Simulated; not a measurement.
# Sr2Fe2O4Cu2F4, a composed functional: a self-consistent calculation at fixed positions

Program: an electronic-structure code (development build), plane waves with its own PAW datasets. The cell is a stack of two films. It was generated, and needn't be a real material.

## Input

Lengths are in Å, energies in eV and positions fractional. Keys for the starting density, mixing and convergence are left out.

```yaml
crystal:
  lattice:
    - [3.451441, -0.062797, 0.073038]
    - [-0.079239, 4.344565, 0.049387]
    - [0.28261, 0.151442, 13.435058]
  atoms:
    - { symbol: Sr, position: [0.886651, 0.880713, 0.073273] }
    - { symbol: Sr, position: [0.897055, 0.87111, 0.361695] }
    - { symbol: Fe, position: [0.364613, 0.379465, 0.220019] }
    - { symbol: Fe, position: [0.366967, 0.373969, 0.513585] }
    - { symbol: O, position: [0.376164, 0.870831, 0.218471] }
    - { symbol: O, position: [0.350381, 0.87015, 0.507399] }
    - { symbol: O, position: [0.379795, 0.369664, 0.068426] }
    - { symbol: O, position: [0.383536, 0.369465, 0.362972] }
    - { symbol: Cu, position: [0.833612, 0.648885, 0.661453] }
    - { symbol: Cu, position: [0.391346, 0.172449, 0.843691] }
    - { symbol: F, position: [0.831598, 0.97011, 0.778811] }
    - { symbol: F, position: [0.414123, 0.464109, 0.738699] }
    - { symbol: F, position: [0.988958, 0.372226, 0.925066] }
    - { symbol: F, position: [0.410819, 0.857501, 0.945796] }
kpoints:
  mp_grid: { grid: [5, 4, 2], shift: [0.5, 0.0, 0.5] }
magnetization:
  spin_polarized: false
scf:
  occupations: { method: fermi_dirac, width: 0.0854 }
  lower_state_search: "off"
hamiltonian:
  pseudopotentials: { kind: paw }
  xc: { exchange: rpbe, correlation: lda }
basis:
  ecutwfc: 420
```

## Result

- Free energy: -35125.6241 eV per cell, -2508.9732 eV per atom (its zero depends on the PAW datasets)
- Energy extrapolated to zero smearing: -35125.3886 eV per cell
- Valence electrons: 142
- k-points at the start of the run: 20
- Spin: not polarised

Electrons near each atom are the smooth valence density's integral over a sphere (radii in Å: Sr 1.40, Fe 1.40, O 0.95, Cu 1.40, F 0.96). The spheres may overlap, only waves up to 11 Å⁻¹ are summed, and the values aren't ionic charges.

| Atom | Electrons |
|---|---|
| Sr 1 | 8.06 |
| Sr 2 | 8.08 |
| Fe 3 | 15.58 |
| Fe 4 | 15.19 |
| O 5 | 5.65 |
| O 6 | 5.54 |
| O 7 | 5.49 |
| O 8 | 5.65 |
| Cu 9 | 18.24 |
| Cu 10 | 18.77 |
| F 11 | 6.71 |
| F 12 | 6.74 |
| F 13 | 6.67 |
| F 14 | 6.74 |

Long-wave Fourier components of the smooth valence density, as its integral over the cell times exp(-iG·r), in electrons:

| h k l | d, Å | Re | Im |
|---|---|---|---|
| 0 0 1 | 13.423 | 0.53 | 12.6 |
| 0 0 2 | 6.712 | -10.6 | 3.81 |
| 0 0 3 | 4.474 | -12.8 | 6.99 |
| 0 1 0 | 4.341 | -12.1 | -10.3 |
| 0 1 1 | 4.160 | 13.4 | -8.10 |
| 0 1 -1 | 4.102 | 17.6 | -10.8 |
| 0 1 2 | 3.686 | 23.0 | 20.3 |
| 0 1 -2 | 3.606 | -18.6 | -19.4 |
| 1 0 0 | 3.447 | -26.6 | -22.2 |
| 1 0 1 | 3.374 | -16.0 | 2.00 |
| 0 0 4 | 3.356 | 5.94 | 4.12 |
| 1 0 -1 | 3.305 | 15.1 | -8.30 |
| 0 1 3 | 3.154 | -3.82 | 25.8 |
| 1 0 2 | 3.121 | 16.1 | -15.4 |

This state isn't known to be the ground state.
